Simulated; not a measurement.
# KAs3Co, PBE with spin-orbit coupling: a self-consistent calculation at fixed positions

Program: an electronic-structure code (development build), plane waves with its own PAW datasets. The cell is a known structure type with other elements put in, then strained and with its atoms displaced. It was generated, and needn't be a real material.

## Input

Lengths are in Å, energies in eV and positions fractional. Keys for the starting density, mixing and convergence are left out.

```yaml
crystal:
  lattice:
    - [4.634412, 0.015736, 0.043494]
    - [0.015736, 4.695327, -0.03199]
    - [0.043494, -0.03199, 4.628942]
  atoms:
    - { symbol: K, position: [0.974047, 0.959144, 0.993643] }
    - { symbol: As, position: [0.992004, 0.499338, 0.518111] }
    - { symbol: As, position: [0.51303, 0.025886, 0.488028] }
    - { symbol: As, position: [0.476985, 0.517115, 0.975107] }
    - { symbol: Co, position: [0.537772, 0.510619, 0.533452] }
kpoints:
  mp_grid: { grid: [4, 4, 4], shift: [0.5, 0.0, 0.0] }
magnetization:
  noncollinear: true
  spin_orbit: true
scf:
  occupations: { method: fermi_dirac }
hamiltonian:
  pseudopotentials: { kind: paw_fr }
  xc: pbe
basis:
  ecutwfc: 420
```

## Result

- Free energy: -21231.5814 eV per cell, -4246.3163 eV per atom (its zero depends on the PAW datasets)
- Energy extrapolated to zero smearing: -21231.5216 eV per cell
- Valence electrons: 71
- k-points at the start of the run: 32
- Spin: spinor wavefunctions, with every site's spin moment under 0.01 μB

Electrons near each atom are the smooth valence density's integral over a sphere (radii in Å: K 1.40, As 1.40, Co 1.39). The spheres may overlap, only waves up to 11 Å⁻¹ are summed, and the values aren't ionic charges.

| Atom | Electrons |
|---|---|
| K 1 | 7.95 |
| As 2 | 14.11 |
| As 3 | 13.97 |
| As 4 | 14.17 |
| Co 5 | 17.53 |

Long-wave Fourier components of the smooth valence density, as its integral over the cell times exp(-iG·r), in electrons:

| h k l | d, Å | Re | Im |
|---|---|---|---|
| 0 1 0 | 4.695 | -20.8 | 2.00 |
| 1 0 0 | 4.634 | -20.0 | 4.43 |
| 0 0 1 | 4.628 | -20.2 | 5.76 |
| 0 1 -1 | 3.319 | 8.40 | 9.69 |
| 1 1 0 | 3.309 | 7.27 | 0.63 |
| 1 0 1 | 3.306 | 7.12 | -7.24 |
| 1 -1 0 | 3.287 | 7.52 | -1.49 |
| 0 1 1 | 3.273 | 7.23 | -2.81 |
| 1 0 -1 | 3.244 | 7.93 | -2.93 |
| 1 -1 1 | 2.709 | 20.5 | 8.88 |
| 1 1 1 | 2.697 | 21.2 | 7.65 |
| 1 1 -1 | 2.687 | 19.4 | 0.29 |
| 1 -1 -1 | 2.651 | 19.9 | 1.34 |
| 0 2 0 | 2.348 | 38.4 | -3.93 |

This state isn't known to be the ground state.
